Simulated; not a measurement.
# Cs4P6, PBE: a self-consistent calculation at fixed positions

Program: an electronic-structure code (development build), plane waves with its own PAW datasets. The cell is strained, with displaced atoms. It was generated, and needn't be a real material.

## Input

Lengths are in Å, energies in eV and positions fractional. Keys for the starting density, mixing and convergence are left out.

```yaml
crystal:
  lattice:
    - [-4.908481, 0.02502, 4.68175]
    - [4.855752, -0.061748, 4.626037]
    - [-0.091619, 7.1548, 4.624709]
  atoms:
    - { symbol: Cs, position: [0.759806, 0.266615, 0.500326] }
    - { symbol: Cs, position: [0.255372, 0.740716, 0.498734] }
    - { symbol: P, position: [0.130611, 0.11822, 0.130373] }
    - { symbol: P, position: [0.268971, 0.276638, 0.859185] }
    - { symbol: P, position: [0.877108, 0.888609, 0.86621] }
    - { symbol: P, position: [0.727102, 0.734927, 0.140689] }
    - { symbol: P, position: [0.868947, 0.842387, 0.282741] }
    - { symbol: P, position: [0.159932, 0.147778, 0.706674] }
    - { symbol: Cs, position: [0.699671, 0.308867, 0.007762] }
    - { symbol: Cs, position: [0.30317, 0.724778, 0.9765] }
kpoints:
  mp_grid: { grid: [3, 3, 3], shift: [0.0, 0.5, 0.0] }
magnetization:
  spin_polarized: false
scf:
  occupations: { method: gaussian, width: 0.0299 }
  lower_state_search: "off"
hamiltonian:
  pseudopotentials: { kind: paw }
  xc: pbe
basis:
  ecutwfc: 420
```

## Result

- Free energy: -27220.9690 eV per cell, -2722.0969 eV per atom (its zero depends on the PAW datasets)
- Energy extrapolated to zero smearing: -27220.9690 eV per cell
- Valence electrons: 66
- k-points at the start of the run: 14
- Spin: not polarised

Electrons near each atom are the smooth valence density's integral over a sphere (radii in Å: Cs 1.40, P 1.39). The spheres may overlap, only waves up to 11 Å⁻¹ are summed, and the values aren't ionic charges.

| Atom | Electrons |
|---|---|
| Cs 1 | 6.70 |
| Cs 2 | 6.70 |
| P 3 | 5.05 |
| P 4 | 5.06 |
| P 5 | 5.00 |
| P 6 | 5.05 |
| P 7 | 4.85 |
| P 8 | 4.81 |
| Cs 9 | 6.71 |
| Cs 10 | 6.72 |

Long-wave Fourier components of the smooth valence density, as its integral over the cell times exp(-iG·r), in electrons:

| h k l | d, Å | Re | Im |
|---|---|---|---|
| 0 0 1 | 7.172 | 9.08 | 0.68 |
| 1 0 1 | 6.142 | 6.73 | -0.34 |
| 0 1 0 | 6.112 | 5.02 | 0.46 |
| 1 0 0 | 6.111 | 5.34 | -0.57 |
| 0 1 1 | 6.027 | 7.23 | 0.39 |
| 1 -1 0 | 4.881 | -0.13 | -1.15 |
| 1 1 1 | 4.654 | -3.65 | 0.15 |
| 1 -1 1 | 4.070 | 6.70 | -1.10 |
| 1 -1 -1 | 4.002 | 8.66 | -0.33 |
| 0 1 -1 | 3.926 | -5.32 | 0.21 |
| 1 0 2 | 3.919 | -4.90 | 0.11 |
| 1 1 0 | 3.918 | 11.1 | -1.44 |
| 1 0 -1 | 3.894 | -8.13 | 0.61 |
| 1 1 2 | 3.889 | 10.8 | -0.59 |

This state isn't known to be the ground state.
